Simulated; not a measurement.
# MnCo3, revPBE: a self-consistent calculation at fixed positions

Program: an electronic-structure code (development build), plane waves with its own PAW datasets. The cell is a known structure type with other elements put in, at an estimated volume. It was generated, and needn't be a real material.

## Input

Lengths are in Å, energies in eV and positions fractional. Keys for the starting density, mixing and convergence are left out.

```yaml
crystal:
  lattice:
    - [3.540132, 0.0, 0.0]
    - [0.0, 3.540132, 0.0]
    - [0.0, 0.0, 3.540132]
  atoms:
    - { symbol: Mn, position: [0.0, 0.0, 0.0] }
    - { symbol: Co, position: [0.0, 0.5, 0.5] }
    - { symbol: Co, position: [0.5, 0.0, 0.5] }
    - { symbol: Co, position: [0.5, 0.5, 0.0] }
kpoints:
  mp_grid: { grid: [5, 5, 5], shift: [0.0, 0.0, 0.0] }
magnetization:
  spin_polarized: false
scf:
  occupations: { method: fermi_dirac, width: 0.0885 }
  lower_state_search: "off"
hamiltonian:
  pseudopotentials: { kind: paw }
  xc: revpbe
basis:
  ecutwfc: 420
```

## Result

- Free energy: -19290.4568 eV per cell, -4822.6142 eV per atom (its zero depends on the PAW datasets)
- Energy extrapolated to zero smearing: -19290.3466 eV per cell
- Valence electrons: 66
- k-points at the start of the run: 10
- Spin: not polarised

Electrons near each atom are the smooth valence density's integral over a sphere (radii in Å: Mn 1.40, Co 1.39). The spheres may overlap, only waves up to 11 Å⁻¹ are summed, and the values aren't ionic charges.

| Atom | Electrons |
|---|---|
| Mn 1 | 14.93 |
| Co 2 | 17.08 |
| Co 3 | 17.08 |
| Co 4 | 17.08 |

Long-wave Fourier components of the smooth valence density, as its integral over the cell times exp(-iG·r), in electrons:

| h k l | d, Å | Re | Im |
|---|---|---|---|
| 0 0 1 | 3.540 | -2.19 | 0.00 |
| 0 1 0 | 3.540 | -2.19 | 0.00 |
| 1 0 0 | 3.540 | -2.19 | 0.00 |
| 0 1 1 | 2.503 | -2.18 | 0.00 |
| 0 1 -1 | 2.503 | -2.18 | 0.00 |
| 1 0 1 | 2.503 | -2.18 | 0.00 |
| 1 0 -1 | 2.503 | -2.18 | 0.00 |
| 1 1 0 | 2.503 | -2.18 | 0.00 |
| 1 -1 0 | 2.503 | -2.18 | 0.00 |
| 1 1 1 | 2.044 | 36.6 | 0.00 |
| 1 1 -1 | 2.044 | 36.6 | 0.00 |
| 1 -1 1 | 2.044 | 36.6 | 0.00 |
| 1 -1 -1 | 2.044 | 36.6 | 0.00 |
| 0 0 2 | 1.770 | 31.9 | 0.00 |

This state isn't known to be the ground state.
